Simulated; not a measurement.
# Eu2N2I2C, PBE: a self-consistent calculation at fixed positions

Program: an electronic-structure code (development build), plane waves with its own PAW datasets. The cell is a known structure type with other elements put in, then strained and with its atoms displaced. It was generated, and needn't be a real material.

## Input

Lengths are in Å, energies in eV and positions fractional. Keys for the starting density, mixing and convergence are left out.

```yaml
crystal:
  lattice:
    - [-0.005337, 4.563974, 0.005653]
    - [5.185063, -2.288055, 0.002821]
    - [1.074852, -0.010827, -7.693269]
  atoms:
    - { symbol: Eu, position: [0.298136, 0.637061, 0.247668] }
    - { symbol: Eu, position: [0.697049, 0.387521, 0.722856] }
    - { symbol: "N", position: [0.129954, 0.249158, 0.564129] }
    - { symbol: "N", position: [0.847662, 0.746872, 0.432272] }
    - { symbol: I, position: [0.352505, 0.744778, 0.84046] }
    - { symbol: I, position: [0.622389, 0.263508, 0.163796] }
    - { symbol: C, position: [0.000237, 0.034156, 0.510087] }
kpoints:
  mp_grid: { grid: [4, 4, 3], shift: [0.0, 0.0, 0.5] }
magnetization:
  spin_polarized: false
scf:
  occupations: { method: fermi_dirac }
  lower_state_search: "off"
hamiltonian:
  pseudopotentials: { kind: paw }
  xc: pbe
basis:
  ecutwfc: 420
```

## Result

- Free energy: -33568.3719 eV per cell, -4795.4817 eV per atom (its zero depends on the PAW datasets)
- Energy extrapolated to zero smearing: -33567.4585 eV per cell
- Valence electrons: 82
- k-points at the start of the run: 26
- Spin: not polarised

Electrons near each atom are the smooth valence density's integral over a sphere (radii in Å: Eu 1.40, N 1.02, I 1.40, C 1.06). The spheres may overlap, only waves up to 11 Å⁻¹ are summed, and the values aren't ionic charges.

| Atom | Electrons |
|---|---|
| Eu 1 | 14.74 |
| Eu 2 | 14.74 |
| N 3 | 5.18 |
| N 4 | 4.58 |
| I 5 | 15.21 |
| I 6 | 15.20 |
| C 7 | 4.24 |

Long-wave Fourier components of the smooth valence density, as its integral over the cell times exp(-iG·r), in electrons:

| h k l | d, Å | Re | Im |
|---|---|---|---|
| 0 0 1 | 7.694 | 1.66 | -0.35 |
| 0 1 0 | 5.133 | -17.6 | 0.98 |
| 0 1 1 | 4.570 | -3.38 | 1.98 |
| 1 -1 0 | 4.173 | -19.7 | -1.95 |
| 1 0 0 | 4.167 | -16.3 | -1.04 |
| 0 1 -1 | 4.023 | -0.86 | 2.71 |
| 0 0 2 | 3.847 | -25.4 | -4.17 |
| 1 -1 -1 | 3.761 | -20.4 | -0.21 |
| 1 0 1 | 3.749 | -18.9 | -1.87 |
| 1 0 -1 | 3.585 | -10.7 | -4.35 |
| 1 -1 1 | 3.582 | -12.2 | 0.81 |
| 0 1 2 | 3.304 | -9.99 | 1.47 |
| 1 -1 -2 | 2.914 | 31.7 | 2.20 |
| 1 0 2 | 2.905 | 28.4 | 2.27 |

This state isn't known to be the ground state.
